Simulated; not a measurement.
# Co2CrGa, r2SCANh: a self-consistent calculation at fixed positions

Program: an electronic-structure code (development build), plane waves with its own PAW datasets. The cell is strained, with displaced atoms. It was generated, and needn't be a real material.

## Input

Lengths are in Å, energies in eV and positions fractional. Keys for the starting density, mixing and convergence are left out.

```yaml
crystal:
  lattice:
    - [0.022464, 2.869136, 2.855015]
    - [2.834402, 0.043602, 2.833877]
    - [2.859986, 2.873582, 0.018018]
  atoms:
    - { symbol: Co, position: [0.232991, 0.268279, 0.231105], spin: 3.0 }
    - { symbol: Co, position: [0.787411, 0.730889, 0.830965], spin: -3.0 }
    - { symbol: Cr, position: [0.014396, 0.997586, 0.990897], spin: 3.0 }
    - { symbol: Ga, position: [0.52386, 0.457306, 0.477574] }
kpoints:
  mp_grid: { grid: [6, 6, 6], shift: [0, 0, 0] }
magnetization:
  spin_polarized: true
scf:
  occupations: { method: fermi_dirac }
hamiltonian:
  pseudopotentials: { kind: paw }
  xc: r2scanh
basis:
  ecutwfc: 500
```

## Result

- Free energy: -17431.2453 eV per cell, -4357.8113 eV per atom (its zero depends on the PAW datasets)
- Energy extrapolated to zero smearing: -17431.2334 eV per cell
- Valence electrons: 61
- k-points at the start of the run: 112
- Spin: collinear
- Total spin moment of the cell: about 3.1 μB

Electrons near each atom are the smooth valence density's integral over a sphere (radii in Å: Co 1.39, Cr 1.40, Ga 1.40). The spheres may overlap, only waves up to 11 Å⁻¹ are summed, and the values aren't ionic charges. The spin moments are the program's own, from other spheres that don't overlap.

| Atom | Electrons | Spin moment, μB |
|---|---|---|
| Co 1 | 17.10 | 1.49 |
| Co 2 | 17.35 | -0.91 |
| Cr 3 | 13.85 | 2.38 |
| Ga 4 | 12.78 | -0.03 |

Long-wave Fourier components of the smooth valence density, as the integral over the cell of the density times exp(-iG·r), in electrons:

| h k l | d, Å | Re | Im |
|---|---|---|---|
| 1 1 1 | 3.312 | -8.54 | -0.24 |
| 0 0 1 | 3.284 | 8.52 | -2.35 |
| 1 0 0 | 3.277 | 4.96 | 0.26 |
| 0 1 0 | 3.245 | -2.39 | -2.37 |
| 1 0 1 | 2.849 | -3.05 | 5.20 |
| 0 1 1 | 2.836 | -6.47 | 8.82 |
| 1 1 0 | 2.835 | -6.68 | 1.86 |
| 1 1 2 | 2.027 | 26.6 | -3.53 |
| 2 1 1 | 2.024 | 29.3 | -5.18 |
| 1 0 -1 | 2.006 | 32.0 | -0.48 |
| 1 2 1 | 2.004 | 30.6 | -1.19 |
| 0 1 -1 | 1.996 | 30.4 | 3.97 |
| 1 -1 0 | 1.993 | 31.0 | -4.68 |
| 2 1 2 | 1.731 | 10.5 | -8.03 |

This state isn't known to be the ground state.
